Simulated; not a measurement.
# W4O12, a composed functional: a self-consistent calculation at fixed positions

Program: an electronic-structure code (development build), plane waves with its own PAW datasets. The cell is strained, with displaced atoms. It was generated, and needn't be a real material.

## Input

Lengths are in Å, energies in eV and positions fractional. Keys for the starting density, mixing and convergence are left out.

```yaml
crystal:
  lattice:
    - [5.250501, 0.049039, -0.019776]
    - [0.0478, 5.071635, -0.060505]
    - [-0.301842, -0.092755, 7.440672]
  atoms:
    - { symbol: W, position: [0.253716, 0.272621, 0.292444] }
    - { symbol: W, position: [0.736255, 0.769638, 0.214232] }
    - { symbol: W, position: [0.745932, 0.738991, 0.716132] }
    - { symbol: W, position: [0.259885, 0.229948, 0.79149] }
    - { symbol: O, position: [0.958869, 0.047063, 0.201358] }
    - { symbol: O, position: [0.04239, 0.536615, 0.303165] }
    - { symbol: O, position: [0.041211, 0.963177, 0.794922] }
    - { symbol: O, position: [0.958771, 0.456232, 0.696844] }
    - { symbol: O, position: [0.4462, 0.95205, 0.198993] }
    - { symbol: O, position: [0.558267, 0.456489, 0.303173] }
    - { symbol: O, position: [0.56299, 0.05342, 0.797809] }
    - { symbol: O, position: [0.438481, 0.5536, 0.701772] }
    - { symbol: O, position: [0.254328, 0.335038, 0.012682] }
    - { symbol: O, position: [0.749627, 0.826573, 0.487359] }
    - { symbol: O, position: [0.746818, 0.668683, 0.987219] }
    - { symbol: O, position: [0.253916, 0.176559, 0.513555] }
kpoints:
  mp_grid: { grid: [4, 4, 3], shift: [0.0, 0.0, 0.0] }
magnetization:
  spin_polarized: false
scf:
  occupations: { method: fermi_dirac }
  lower_state_search: "off"
hamiltonian:
  pseudopotentials: { kind: paw }
  xc: { exchange: r2scan, correlation: pbe }
basis:
  ecutwfc: 500
```

## Result

- Free energy: -48409.7401 eV per cell, -3025.6088 eV per atom (its zero depends on the PAW datasets)
- Energy extrapolated to zero smearing: -48409.7401 eV per cell
- Valence electrons: 128
- k-points at the start of the run: 26
- Spin: not polarised

Electrons near each atom are the smooth valence density's integral over a sphere (radii in Å: W 1.40, O 0.95). The spheres may overlap, only waves up to 11 Å⁻¹ are summed, and the values aren't ionic charges.

| Atom | Electrons |
|---|---|
| W 1 | 13.90 |
| W 2 | 13.72 |
| W 3 | 13.63 |
| W 4 | 13.81 |
| O 5 | 5.82 |
| O 6 | 5.92 |
| O 7 | 5.88 |
| O 8 | 5.85 |
| O 9 | 5.90 |
| O 10 | 5.83 |
| O 11 | 5.90 |
| O 12 | 5.80 |
| O 13 | 5.91 |
| O 14 | 5.88 |
| O 15 | 5.90 |
| O 16 | 5.92 |

Long-wave Fourier components of the smooth valence density, as its integral over the cell times exp(-iG·r), in electrons:

| h k l | d, Å | Re | Im |
|---|---|---|---|
| 0 0 1 | 7.438 | -0.48 | 0.23 |
| 1 0 0 | 5.245 | -1.77 | 0.16 |
| 0 1 0 | 5.070 | -0.21 | -0.33 |
| 1 0 -1 | 4.378 | -0.69 | -0.06 |
| 0 1 -1 | 4.237 | 3.60 | -0.70 |
| 1 0 1 | 4.200 | -0.58 | 0.52 |
| 0 1 1 | 4.143 | 3.52 | 0.95 |
| 0 0 2 | 3.719 | -42.9 | 1.20 |
| 1 1 0 | 3.678 | -47.6 | 0.33 |
| 1 -1 0 | 3.613 | 47.0 | 1.88 |
| 1 1 -1 | 3.362 | -1.01 | -0.50 |
| 1 -1 -1 | 3.267 | -3.30 | -0.09 |
| 1 1 1 | 3.236 | 2.09 | 0.05 |
| 1 -1 1 | 3.233 | 3.69 | 0.01 |

This state isn't known to be the ground state.
